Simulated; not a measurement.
# SmAs, r2SCAN0: a self-consistent calculation at fixed positions

Program: an electronic-structure code (development build), plane waves with its own PAW datasets. The cell matches entry 9008714 of the Crystallography Open Database, at 1.015 times its volume per atom.

## Input

Lengths are in Å, energies in eV and positions fractional. Keys for the starting density, mixing and convergence are left out.

```yaml
crystal:
  lattice:
    - [0.0, 2.975304, 2.975304]
    - [2.975304, 0.0, 2.975304]
    - [2.975304, 2.975304, 0.0]
  atoms:
    - { symbol: Sm, position: [0.0, 0.0, 0.0] }
    - { symbol: As, position: [0.5, 0.5, 0.5] }
kpoints:
  mp_grid: { grid: [3, 3, 3], shift: [0, 0, 0] }
magnetization:
  spin_polarized: false
scf:
  occupations: { method: fermi_dirac }
hamiltonian:
  pseudopotentials: { kind: paw }
  xc: r2scan0
basis:
  ecutwfc: 500
```

## Result

The hybrid ran on the mesh above. Its free energy and density were then corrected to a 5×5×5 mesh, by adding the change that an r2SCAN run showed between the two meshes.

- Free energy: -13116.4402 eV per cell, -6558.2201 eV per atom (its zero depends on the PAW datasets)
- Valence electrons: 31
- Spin: not polarised

Electrons near each atom are the smooth valence density's integral over a sphere (radii in Å: Sm 1.40, As 1.40). The spheres may overlap, only waves up to 11 Å⁻¹ are summed, and the values aren't ionic charges.

| Atom | Electrons |
|---|---|
| Sm 1 | 13.65 |
| As 2 | 14.25 |

Long-wave Fourier components of the smooth valence density, as its integral over the cell times exp(-iG·r), in electrons:

| h k l | d, Å | Re | Im |
|---|---|---|---|
| 1 1 1 | 3.436 | -1.30 | 0.00 |
| 0 0 1 | 3.436 | -1.30 | 0.00 |
| 0 1 0 | 3.436 | -1.27 | 0.00 |
| 1 0 0 | 3.436 | -1.27 | 0.00 |
| 0 1 1 | 2.975 | 18.7 | 0.00 |
| 1 0 1 | 2.975 | 18.7 | 0.00 |
| 1 1 0 | 2.975 | 18.6 | 0.00 |
| 1 2 1 | 2.104 | 13.0 | 0.00 |
| 2 1 1 | 2.104 | 13.0 | 0.00 |
| 0 1 -1 | 2.104 | 13.0 | 0.00 |
| 1 0 -1 | 2.104 | 13.0 | 0.00 |
| 1 1 2 | 2.104 | 13.1 | 0.00 |
| 1 -1 0 | 2.104 | 13.1 | 0.00 |
| 1 2 2 | 1.794 | -2.12 | 0.00 |

A later search on this cell and these settings reached a lower state, so the state above isn't the ground state.
